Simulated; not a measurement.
# MoC, a composed functional +U: a self-consistent calculation at fixed positions

Program: an electronic-structure code (development build), plane waves with its own PAW datasets. The cell is a known structure type with other elements put in, at an estimated volume. It was generated, and needn't be a real material.

## Input

Lengths are in Å, energies in eV and positions fractional. Keys for the starting density, mixing and convergence are left out.

```yaml
crystal:
  lattice:
    - [0.0, 2.165873, 2.165873]
    - [2.165873, 0.0, 2.165873]
    - [2.165873, 2.165873, 0.0]
  atoms:
    - { symbol: Mo, position: [0.0, 0.0, 0.0] }
    - { symbol: C, position: [0.5, 0.5, 0.5] }
kpoints:
  mp_grid: { grid: [7, 7, 7], shift: [0.0, 0.0, 0.0] }
magnetization:
  spin_polarized: false
scf:
  occupations: { method: fermi_dirac }
  lower_state_search: "off"
hamiltonian:
  pseudopotentials: { kind: paw }
  xc: { exchange: r2scan, correlation: pbe }
  hubbard:
    projectors: all-electron-ortho-atomic
    sites: [{ species: Mo, l: d, u_eff: 2.92 }]
basis:
  ecutwfc: 500
```

## Result

- Free energy: -5214.9609 eV per cell, -2607.4804 eV per atom (its zero depends on the PAW datasets)
- Energy extrapolated to zero smearing: -5214.9419 eV per cell
- Valence electrons: 18
- k-points at the start of the run: 20
- Spin: not polarised

Electrons near each atom are the smooth valence density's integral over a sphere (radii in Å: Mo 1.40, C 1.06). The spheres may overlap, only waves up to 11 Å⁻¹ are summed, and the values aren't ionic charges.

| Atom | Electrons |
|---|---|
| Mo 1 | 13.13 |
| C 2 | 4.15 |

Eigenvalues of the Hubbard occupation matrices (for one spin):

- Mo 1 4d: 0.46 0.46 0.51 0.51 0.51

Long-wave Fourier components of the smooth valence density, as its integral over the cell times exp(-iG·r), in electrons:

| h k l | d, Å | Re | Im |
|---|---|---|---|
| 0 0 1 | 2.501 | 4.27 | 0.00 |
| 0 1 0 | 2.501 | 4.27 | 0.00 |
| 1 0 0 | 2.501 | 4.27 | 0.00 |
| 1 1 1 | 2.501 | 4.27 | 0.00 |
| 0 1 1 | 2.166 | 6.45 | 0.00 |
| 1 0 1 | 2.166 | 6.45 | 0.00 |
| 1 1 0 | 2.166 | 6.45 | 0.00 |
| 0 1 -1 | 1.532 | 2.81 | 0.00 |
| 1 0 -1 | 1.532 | 2.81 | 0.00 |
| 1 1 2 | 1.532 | 2.81 | 0.00 |
| 1 2 1 | 1.532 | 2.81 | 0.00 |
| 1 -1 0 | 1.532 | 2.81 | 0.00 |
| 2 1 1 | 1.532 | 2.81 | 0.00 |
| 0 1 2 | 1.306 | 1.16 | 0.00 |

This state isn't known to be the ground state.
